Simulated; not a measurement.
# Sr, r2SCAN: a self-consistent calculation at fixed positions

Program: an electronic-structure code (development build), plane waves with its own PAW datasets. The system is an isolated atom, molecule or cluster in a periodic box.

## Input

Lengths are in Å, energies in eV and positions fractional. Keys for the starting density, mixing and convergence are left out.

```yaml
crystal:
  lattice:
    - [10.461302, 0.0, 0.0]
    - [0.0, 10.573669, 0.0]
    - [0.0, 0.0, 8.999548]
  atoms:
    - { symbol: Sr, position: [0.008756, 0.840948, 0.162349] }
kpoints:
  mp_grid: { grid: [1, 1, 1], shift: [0.0, 0.0, 0.0] }
magnetization:
  spin_polarized: false
scf:
  occupations: { method: fermi_dirac }
  lower_state_search: "off"
hamiltonian:
  pseudopotentials: { kind: paw }
  xc: r2scan
basis:
  ecutwfc: 500
```

## Result

- Free energy: -3553.4098 eV per cell, -3553.4098 eV per atom (its zero depends on the PAW datasets)
- Energy extrapolated to zero smearing: -3553.4098 eV per cell
- Valence electrons: 10
- k-points at the start of the run: 1
- Spin: not polarised

Electrons near each atom are the smooth valence density's integral over a sphere (radii in Å: Sr 1.40). The spheres may overlap, only waves up to 11 Å⁻¹ are summed, and the values aren't ionic charges.

| Atom | Electrons |
|---|---|
| Sr 1 | 7.85 |

Long-wave Fourier components of the smooth valence density, as its integral over the cell times exp(-iG·r), in electrons:

| h k l | d, Å | Re | Im |
|---|---|---|---|
| 0 1 0 | 10.574 | 4.89 | 7.60 |
| 1 0 0 | 10.461 | 9.00 | -0.50 |
| 0 0 1 | 8.999 | 4.54 | -7.39 |
| 1 1 0 | 7.437 | 4.84 | 6.69 |
| 1 -1 0 | 7.437 | 4.08 | -7.18 |
| 0 1 1 | 6.853 | 7.99 | -0.17 |
| 0 1 -1 | 6.853 | -3.47 | 7.20 |
| 1 0 1 | 6.822 | 3.79 | -7.01 |
| 1 0 -1 | 6.822 | 4.54 | 6.56 |
| 1 1 1 | 5.733 | 7.39 | -0.56 |
| 1 1 -1 | 5.733 | -2.84 | 6.84 |
| 1 -1 1 | 5.733 | -3.58 | -6.49 |
| 1 -1 -1 | 5.733 | 7.40 | -0.25 |
| 0 2 0 | 5.287 | -2.96 | 6.50 |

This state isn't known to be the ground state.
